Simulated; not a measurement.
# Sc3RuC4, PBE: a self-consistent calculation at fixed positions

Program: an electronic-structure code (development build), plane waves with its own PAW datasets. The cell is disordered. It was generated, and needn't be a real material.

## Input

Lengths are in Å, energies in eV and positions fractional. Keys for the starting density, mixing and convergence are left out.

```yaml
crystal:
  lattice:
    - [4.700236, 0.257799, -0.160102]
    - [-0.874402, 4.572074, 0.697484]
    - [-0.496031, -0.038871, 4.315672]
  atoms:
    - { symbol: Sc, position: [0.052525, 0.917225, 0.06827] }
    - { symbol: Sc, position: [0.561291, 0.189623, 0.860282] }
    - { symbol: Sc, position: [0.480184, 0.72809, 0.530388] }
    - { symbol: Ru, position: [0.82594, 0.414802, 0.35053] }
    - { symbol: C, position: [0.907654, 0.990687, 0.508625] }
    - { symbol: C, position: [0.593753, 0.726876, 0.053725] }
    - { symbol: C, position: [0.218786, 0.251454, 0.381049] }
    - { symbol: C, position: [0.039726, 0.680751, 0.665939] }
kpoints:
  mp_grid: { grid: [4, 4, 4], shift: [0.0, 0.0, 0.0] }
magnetization:
  spin_polarized: false
scf:
  occupations: { method: fermi_dirac }
  lower_state_search: "off"
hamiltonian:
  pseudopotentials: { kind: paw }
  xc: pbe
basis:
  ecutwfc: 420
```

## Result

- Free energy: -13283.9537 eV per cell, -1660.4942 eV per atom (its zero depends on the PAW datasets)
- Energy extrapolated to zero smearing: -13283.8839 eV per cell
- Valence electrons: 65
- k-points at the start of the run: 36
- Spin: not polarised

Electrons near each atom are the smooth valence density's integral over a sphere (radii in Å: Sc 1.40, Ru 1.40, C 1.06). The spheres may overlap, only waves up to 11 Å⁻¹ are summed, and the values aren't ionic charges.

| Atom | Electrons |
|---|---|
| Sc 1 | 10.22 |
| Sc 2 | 9.95 |
| Sc 3 | 10.20 |
| Ru 4 | 15.73 |
| C 5 | 3.92 |
| C 6 | 3.81 |
| C 7 | 3.65 |
| C 8 | 3.81 |

Long-wave Fourier components of the smooth valence density, as its integral over the cell times exp(-iG·r), in electrons:

| h k l | d, Å | Re | Im |
|---|---|---|---|
| 1 0 0 | 4.626 | 1.29 | 10.4 |
| 0 1 0 | 4.615 | -0.44 | 1.44 |
| 0 0 1 | 4.253 | -6.52 | -5.85 |
| 1 -1 0 | 3.476 | -4.26 | -7.19 |
| 0 1 1 | 3.376 | 8.89 | 4.52 |
| 1 0 -1 | 3.354 | -4.01 | 7.34 |
| 1 1 0 | 3.092 | 6.68 | -7.21 |
| 1 -1 -1 | 3.009 | 5.74 | -7.49 |
| 1 0 1 | 2.947 | 3.73 | -11.9 |
| 0 1 -1 | 2.927 | 11.9 | -6.50 |
| 1 1 1 | 2.512 | -9.31 | 9.89 |
| 1 1 -1 | 2.490 | 13.9 | 11.6 |
| 1 -1 1 | 2.457 | 2.29 | -9.43 |
| 2 0 0 | 2.313 | 9.13 | -0.85 |

This state isn't known to be the ground state.
